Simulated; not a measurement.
# Ag2Tb, PBE: a self-consistent calculation at fixed positions

Program: an electronic-structure code (development build), plane waves with its own PAW datasets. The cell is a known structure type with other elements put in, then strained and with its atoms displaced. It was generated, and needn't be a real material.

## Input

Lengths are in Å, energies in eV and positions fractional. Keys for the starting density, mixing and convergence are left out.

```yaml
crystal:
  lattice:
    - [-0.001066, 3.550515, 0.072241]
    - [3.656936, -0.001066, 0.108336]
    - [1.692759, 1.684586, -4.495925]
  atoms:
    - { symbol: Ag, position: [0.339204, 0.295129, 0.343048] }
    - { symbol: Ag, position: [0.663238, 0.687567, 0.637621] }
    - { symbol: Tb, position: [0.976068, 0.989725, 0.038875] }
kpoints:
  mp_grid: { grid: [5, 5, 4], shift: [0.5, 0.5, 0.0] }
magnetization:
  spin_polarized: false
scf:
  occupations: { method: fermi_dirac }
  lower_state_search: "off"
hamiltonian:
  pseudopotentials: { kind: paw }
  xc: pbe
basis:
  ecutwfc: 420
```

## Result

- Free energy: -25120.0291 eV per cell, -8373.3430 eV per atom (its zero depends on the PAW datasets)
- Energy extrapolated to zero smearing: -25119.6094 eV per cell
- Valence electrons: 57
- k-points at the start of the run: 51
- Spin: not polarised

Electrons near each atom are the smooth valence density's integral over a sphere (radii in Å: Ag 1.40, Tb 1.40). The spheres may overlap, only waves up to 11 Å⁻¹ are summed, and the values aren't ionic charges.

| Atom | Electrons |
|---|---|
| Ag 1 | 18.25 |
| Ag 2 | 18.18 |
| Tb 3 | 17.02 |

Long-wave Fourier components of the smooth valence density, as its integral over the cell times exp(-iG·r), in electrons:

| h k l | d, Å | Re | Im |
|---|---|---|---|
| 0 0 1 | 4.577 | -4.44 | -4.77 |
| 0 1 0 | 3.463 | 3.66 | 0.34 |
| 1 0 0 | 3.354 | -1.84 | 2.02 |
| 0 1 1 | 3.325 | -2.62 | -3.99 |
| 1 0 1 | 3.265 | 2.58 | -1.69 |
| 1 -1 0 | 2.548 | 31.6 | -0.46 |
| 1 1 1 | 2.542 | 31.9 | 2.06 |
| 0 1 -1 | 2.413 | 29.0 | 2.78 |
| 1 0 -1 | 2.361 | 28.9 | 2.20 |
| 1 1 0 | 2.291 | -3.39 | 1.38 |
| 0 0 2 | 2.289 | 2.59 | -4.99 |
| 0 1 2 | 2.276 | 27.4 | -0.27 |
| 1 0 2 | 2.269 | 27.1 | -0.83 |
| 1 -1 1 | 2.238 | -5.68 | -1.40 |

This state isn't known to be the ground state.
